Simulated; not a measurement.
# Co6Y2B4, r2SCAN +U: a self-consistent calculation at fixed positions

Program: an electronic-structure code (development build), plane waves with its own PAW datasets. The cell matches entry 1510628 of the Crystallography Open Database, at 0.973 times its volume per atom.

## Input

Lengths are in Å, energies in eV and positions fractional. Keys for the starting density, mixing and convergence are left out.

```yaml
crystal:
  lattice:
    - [5.00540752, 0.0, 0.0]
    - [-5.00540752, 8.66961158, 0.0]
    - [0.0, 0.0, 3.00760479]
  atoms:
    - { symbol: Co, position: [0.5, 0.0, 0.5], spin: 3.0 }
    - { symbol: Co, position: [0.5, 0.5, 0.5], spin: -3.0 }
    - { symbol: Co, position: [0.5, 0.25, 0.5], spin: 3.0 }
    - { symbol: Co, position: [0.5, 0.75, 0.5], spin: -3.0 }
    - { symbol: Co, position: [0.0, 0.25, 0.5], spin: 3.0 }
    - { symbol: Co, position: [0.0, 0.75, 0.5], spin: -3.0 }
    - { symbol: "Y", position: [0.0, 0.0, 0.0], spin: 0.0 }
    - { symbol: "Y", position: [0.0, 0.5, 0.0], spin: 0.0 }
    - { symbol: B, position: [0.3333, 0.33335, 0.0], spin: 0.0 }
    - { symbol: B, position: [0.3333, 0.83335, 0.0], spin: 0.0 }
    - { symbol: B, position: [0.6666, 0.16665, 0.0], spin: 0.0 }
    - { symbol: B, position: [0.6666, 0.66665, 0.0], spin: 0.0 }
kpoints:
  mp_grid: { grid: [4, 2, 6], shift: [0.0, 0.0, 0.5] }
magnetization:
  spin_polarized: true
scf:
  occupations: { method: methfessel_paxton, width: 0.1899 }
hamiltonian:
  pseudopotentials: { kind: paw }
  xc: r2scan
  hubbard:
    projectors: all-electron-ortho-atomic
    sites: [{ species: Co, l: d, u: 5.29, j: 0.46 }]
basis:
  ecutwfc: 500
```

## Result

- Free energy: -39123.1543 eV per cell, -3260.2629 eV per atom (its zero depends on the PAW datasets)
- Energy extrapolated to zero smearing: -39123.1524 eV per cell
- Valence electrons: 136
- k-points at the start of the run: 18
- Spin: collinear
- Total spin moment of the cell: about -2.5 μB

Electrons near each atom are the smooth valence density's integral over a sphere (radii in Å: Co 1.39, Y 1.40, B 1.15). The spheres may overlap, only waves up to 11 Å⁻¹ are summed, and the values aren't ionic charges. The spin moments are the program's own, from other spheres that don't overlap.

| Atom | Electrons | Spin moment, μB |
|---|---|---|
| Co 1 | 17.36 | 1.66 |
| Co 2 | 17.36 | 1.66 |
| Co 3 | 17.37 | -1.62 |
| Co 4 | 17.37 | -1.62 |
| Co 5 | 17.35 | -1.64 |
| Co 6 | 17.35 | -1.64 |
| Y 7 | 9.03 | 0.16 |
| Y 8 | 9.03 | 0.16 |
| B 9 | 3.07 | 0.03 |
| B 10 | 3.07 | 0.03 |
| B 11 | 3.07 | 0.03 |
| B 12 | 3.07 | 0.03 |

Long-wave Fourier components of the smooth valence density, as its integral over the cell times exp(-iG·r), in electrons:

| h k l | d, Å | Re | Im |
|---|---|---|---|
| 1 0 0 | 4.335 | -18.4 | 0.00 |
| 1 -2 0 | 4.335 | -18.4 | 0.00 |
| 0 2 0 | 4.335 | -18.4 | 0.00 |
| 0 0 1 | 3.008 | -59.4 | 0.00 |
| 2 -2 0 | 2.503 | -10.7 | 0.00 |
| 1 2 0 | 2.503 | -10.7 | 0.00 |
| 1 -4 0 | 2.503 | -10.6 | 0.00 |
| 1 0 1 | 2.471 | 28.7 | 0.00 |
| 1 0 -1 | 2.471 | 28.7 | 0.00 |
| 1 -2 1 | 2.471 | 28.7 | 0.00 |
| 1 -2 -1 | 2.471 | 28.7 | 0.00 |
| 0 2 1 | 2.471 | 28.7 | 0.00 |
| 0 2 -1 | 2.471 | 28.7 | 0.00 |
| 2 0 0 | 2.167 | 66.5 | 0.00 |

This state isn't known to be the ground state.
